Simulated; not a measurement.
# Co2O6Bi2, PBE: a self-consistent calculation at fixed positions

Program: an electronic-structure code (development build), plane waves with its own PAW datasets. The cell is a known structure type with other elements put in, at an estimated volume. It was generated, and needn't be a real material.

## Input

Lengths are in Å, energies in eV and positions fractional. Keys for the starting density, mixing and convergence are left out.

```yaml
crystal:
  lattice:
    - [0.0, 3.93902409, 3.93902409]
    - [3.93902409, 0.0, 3.93902409]
    - [3.93902409, 3.93902409, 0.0]
  atoms:
    - { symbol: Co, position: [0.0, 0.0, 0.0], spin: 4.0 }
    - { symbol: Co, position: [0.5, 0.5, 0.5], spin: -4.0 }
    - { symbol: O, position: [0.75, 0.25, 0.25] }
    - { symbol: O, position: [0.25, 0.75, 0.75] }
    - { symbol: O, position: [0.25, 0.75, 0.25] }
    - { symbol: O, position: [0.75, 0.25, 0.75] }
    - { symbol: O, position: [0.25, 0.25, 0.75] }
    - { symbol: O, position: [0.75, 0.75, 0.25] }
    - { symbol: Bi, position: [0.25, 0.25, 0.25] }
    - { symbol: Bi, position: [0.75, 0.75, 0.75] }
kpoints:
  mp_grid: { grid: [4, 4, 4], shift: [0.0, 0.0, 0.0] }
magnetization:
  spin_polarized: true
scf:
  occupations: { method: fermi_dirac, width: 0.0389 }
hamiltonian:
  pseudopotentials: { kind: paw }
  xc: pbe
basis:
  ecutwfc: 420
```

## Result

- Free energy: -38443.5592 eV per cell, -3844.3559 eV per atom (its zero depends on the PAW datasets)
- Energy extrapolated to zero smearing: -38443.5385 eV per cell
- Valence electrons: 100
- k-points at the start of the run: 8
- Spin: collinear
- Total spin moment of the cell: about -3.4 μB

Electrons near each atom are the smooth valence density's integral over a sphere (radii in Å: Co 1.39, O 0.95, Bi 1.40). The spheres may overlap, only waves up to 11 Å⁻¹ are summed, and the values aren't ionic charges. The spin moments are the program's own, from other spheres that don't overlap.

| Atom | Electrons | Spin moment, μB |
|---|---|---|
| Co 1 | 17.26 | -1.49 |
| Co 2 | 17.26 | -1.49 |
| O 3 | 5.58 | -0.05 |
| O 4 | 5.58 | -0.05 |
| O 5 | 5.58 | -0.05 |
| O 6 | 5.58 | -0.05 |
| O 7 | 5.58 | -0.05 |
| O 8 | 5.58 | -0.05 |
| Bi 9 | 12.32 | 0.00 |
| Bi 10 | 12.32 | 0.00 |

Long-wave Fourier components of the smooth valence density, as the integral over the cell of the density times exp(-iG·r), in electrons:

| h k l | d, Å | Re | Im |
|---|---|---|---|
| 1 1 0 | 3.939 | 18.4 | 0.00 |
| 0 1 1 | 3.939 | 18.4 | 0.00 |
| 1 0 1 | 3.939 | 18.4 | 0.00 |
| 0 1 -1 | 2.785 | 29.7 | 0.00 |
| 1 0 -1 | 2.785 | 29.7 | 0.00 |
| 1 2 1 | 2.785 | 29.7 | 0.00 |
| 1 -1 0 | 2.785 | 29.7 | 0.00 |
| 2 1 1 | 2.785 | 29.7 | 0.00 |
| 1 1 2 | 2.785 | 29.7 | 0.00 |
| 0 2 0 | 2.274 | -11.0 | 0.00 |
| 2 0 0 | 2.274 | -11.0 | 0.00 |
| 0 0 2 | 2.274 | -11.0 | 0.00 |
| 2 2 2 | 2.274 | -11.0 | 0.00 |
| 2 2 0 | 1.970 | 44.9 | 0.00 |

This state isn't known to be the ground state.
